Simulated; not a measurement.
# FeMo2B2, r2SCAN: a self-consistent calculation at fixed positions

Program: an electronic-structure code (development build), plane waves with its own PAW datasets. The cell is a known structure type with other elements put in, at an estimated volume. It was generated, and needn't be a real material.

## Input

Lengths are in Å, energies in eV and positions fractional. Keys for the starting density, mixing and convergence are left out.

```yaml
crystal:
  lattice:
    - [0.0, 0.0, 3.245859]
    - [3.608211, -2.322116, 1.622929]
    - [3.608211, 2.322116, -1.622929]
  atoms:
    - { symbol: Fe, position: [0.0, 0.0, 0.0] }
    - { symbol: Mo, position: [0.5, 0.7, 0.7] }
    - { symbol: Mo, position: [0.5, 0.3, 0.3] }
    - { symbol: B, position: [0.8, 0.7, 0.3] }
    - { symbol: B, position: [0.2, 0.3, 0.7] }
kpoints:
  mp_grid: { grid: [7, 5, 5], shift: [0.5, 0.5, 0.5] }
magnetization:
  spin_polarized: false
scf:
  occupations: { method: fermi_dirac }
  lower_state_search: "off"
hamiltonian:
  pseudopotentials: { kind: paw }
  xc: r2scan
basis:
  ecutwfc: 500
```

## Result

- Free energy: -14735.8255 eV per cell, -2947.1651 eV per atom (its zero depends on the PAW datasets)
- Energy extrapolated to zero smearing: -14735.7660 eV per cell
- Valence electrons: 50
- k-points at the start of the run: 54
- Spin: not polarised

Electrons near each atom are the smooth valence density's integral over a sphere (radii in Å: Fe 1.40, Mo 1.40, B 1.15). The spheres may overlap, only waves up to 11 Å⁻¹ are summed, and the values aren't ionic charges.

| Atom | Electrons |
|---|---|
| Fe 1 | 16.44 |
| Mo 2 | 12.81 |
| Mo 3 | 12.81 |
| B 4 | 3.12 |
| B 5 | 3.12 |

Long-wave Fourier components of the smooth valence density, as the integral over the cell of the density times exp(-iG·r), in electrons:

| h k l | d, Å | Re | Im |
|---|---|---|---|
| 0 0 1 | 3.905 | 5.89 | 0.00 |
| 0 1 0 | 3.905 | 5.89 | 0.00 |
| 0 1 1 | 3.608 | 1.39 | 0.00 |
| 1 0 -1 | 2.960 | 13.4 | 0.00 |
| 1 1 0 | 2.960 | 13.4 | 0.00 |
| 1 0 0 | 2.660 | -1.99 | 0.00 |
| 1 1 -1 | 2.660 | -1.99 | 0.00 |
| 0 1 -1 | 2.322 | 19.3 | 0.00 |
| 1 1 1 | 2.141 | 17.1 | 0.00 |
| 1 -1 -1 | 2.141 | 17.1 | 0.00 |
| 1 0 -2 | 2.141 | 17.1 | 0.00 |
| 1 2 0 | 2.141 | 17.1 | 0.00 |
| 0 1 2 | 2.136 | 16.4 | 0.00 |
| 0 2 1 | 2.136 | 16.4 | 0.00 |

This state isn't known to be the ground state. Spin polarisation was switched off, and a magnetic state may lie much lower.
